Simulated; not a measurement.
# AgLa, a composed functional: a self-consistent calculation at fixed positions

Program: an electronic-structure code (development build), plane waves with its own PAW datasets. The cell is a known structure type with other elements put in, then strained and with its atoms displaced. It was generated, and needn't be a real material.

## Input

Lengths are in Å, energies in eV and positions fractional. Keys for the starting density, mixing and convergence are left out.

```yaml
crystal:
  lattice:
    - [3.782073, -0.019319, -0.081987]
    - [-0.019319, 3.855789, -0.042831]
    - [-0.081987, -0.042831, 3.813296]
  atoms:
    - { symbol: Ag, position: [0.980153, 0.008554, 0.994615] }
    - { symbol: La, position: [0.479351, 0.513553, 0.518059] }
kpoints:
  mp_grid: { grid: [5, 5, 5], shift: [0.0, 0.5, 0.0] }
magnetization:
  spin_polarized: false
scf:
  occupations: { method: fermi_dirac, width: 0.0204 }
  lower_state_search: "off"
hamiltonian:
  pseudopotentials: { kind: paw }
  xc:
    exchange: { pbe: { weight: 1.0, kappa: 0.499, mu: 0.2668 } }
    correlation: pbe
basis:
  ecutwfc: 420
```

## Result

- Free energy: -13896.1201 eV per cell, -6948.0601 eV per atom (its zero depends on the PAW datasets)
- Energy extrapolated to zero smearing: -13896.1184 eV per cell
- Valence electrons: 30
- k-points at the start of the run: 63
- Spin: not polarised

Electrons near each atom are the smooth valence density's integral over a sphere (radii in Å: Ag 1.40, La 1.40). The spheres may overlap, only waves up to 11 Å⁻¹ are summed, and the values aren't ionic charges.

| Atom | Electrons |
|---|---|
| Ag 1 | 18.09 |
| La 2 | 8.18 |

Long-wave Fourier components of the smooth valence density, as its integral over the cell times exp(-iG·r), in electrons:

| h k l | d, Å | Re | Im |
|---|---|---|---|
| 0 1 0 | 3.855 | 9.07 | -0.31 |
| 0 0 1 | 3.810 | 9.09 | 1.14 |
| 1 0 0 | 3.779 | 9.00 | 1.10 |
| 1 0 -1 | 2.743 | 14.9 | 1.87 |
| 0 1 -1 | 2.741 | 15.0 | -0.93 |
| 1 -1 0 | 2.713 | 14.7 | 2.77 |
| 1 1 0 | 2.684 | 14.7 | 0.96 |
| 0 1 1 | 2.680 | 14.6 | -0.86 |
| 1 0 1 | 2.627 | 14.2 | 1.84 |
| 1 1 -1 | 2.244 | 7.38 | 0.01 |
| 1 -1 -1 | 2.226 | 7.34 | 0.67 |
| 1 -1 1 | 2.195 | 7.06 | 1.76 |
| 1 1 1 | 2.148 | 7.10 | 1.08 |
| 0 2 0 | 1.927 | 9.00 | -1.04 |

This state isn't known to be the ground state.
